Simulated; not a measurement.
# Sn2NiPt2, r2SCAN: a self-consistent calculation at fixed positions

Program: an electronic-structure code (development build), plane waves with its own PAW datasets. The cell is a known structure type with other elements put in, at an estimated volume. It was generated, and needn't be a real material.

## Input

Lengths are in Å, energies in eV and positions fractional. Keys for the starting density, mixing and convergence are left out.

```yaml
crystal:
  lattice:
    - [0.0, 4.321678, 0.0]
    - [4.321678, 0.0, 0.0]
    - [2.160839, 2.160839, -4.981336]
  atoms:
    - { symbol: Sn, position: [0.375, 0.375, 0.25] }
    - { symbol: Sn, position: [0.625, 0.625, 0.75] }
    - { symbol: Ni, position: [0.0, 0.0, 0.0] }
    - { symbol: Pt, position: [0.75, 0.25, 0.5] }
    - { symbol: Pt, position: [0.25, 0.75, 0.5] }
kpoints:
  mp_grid: { grid: [5, 5, 4], shift: [0.5, 0.5, 0.0] }
magnetization:
  spin_polarized: false
scf:
  occupations: { method: methfessel_paxton, width: 0.0809 }
  lower_state_search: "off"
hamiltonian:
  pseudopotentials: { kind: paw }
  xc: r2scan
basis:
  ecutwfc: 500
```

## Result

- Free energy: -42993.6851 eV per cell, -8598.7370 eV per atom (its zero depends on the PAW datasets)
- Energy extrapolated to zero smearing: -42993.6848 eV per cell
- Valence electrons: 82
- k-points at the start of the run: 33
- Spin: not polarised

Electrons near each atom are the smooth valence density's integral over a sphere (radii in Å: Sn 1.40, Ni 1.38, Pt 1.40). The spheres may overlap, only waves up to 11 Å⁻¹ are summed, and the values aren't ionic charges.

| Atom | Electrons |
|---|---|
| Sn 1 | 12.82 |
| Sn 2 | 12.82 |
| Ni 3 | 16.99 |
| Pt 4 | 17.36 |
| Pt 5 | 17.36 |

Long-wave Fourier components of the smooth valence density, as its integral over the cell times exp(-iG·r), in electrons:

| h k l | d, Å | Re | Im |
|---|---|---|---|
| 0 0 1 | 4.981 | -13.6 | 0.00 |
| 0 1 0 | 3.965 | 1.09 | 0.00 |
| 0 1 1 | 3.965 | 1.09 | 0.00 |
| 1 0 0 | 3.965 | 1.09 | 0.00 |
| 1 0 1 | 3.965 | 1.09 | 0.00 |
| 1 1 1 | 3.056 | 8.06 | 0.00 |
| 1 -1 0 | 3.056 | 8.07 | 0.00 |
| 0 1 2 | 2.633 | 22.9 | 0.00 |
| 0 1 -1 | 2.633 | 22.9 | 0.00 |
| 1 0 2 | 2.633 | 22.9 | 0.00 |
| 1 0 -1 | 2.633 | 22.9 | 0.00 |
| 1 1 0 | 2.605 | 31.5 | 0.00 |
| 1 1 2 | 2.605 | 31.5 | 0.00 |
| 1 -1 1 | 2.605 | 31.5 | 0.00 |

This state isn't known to be the ground state.
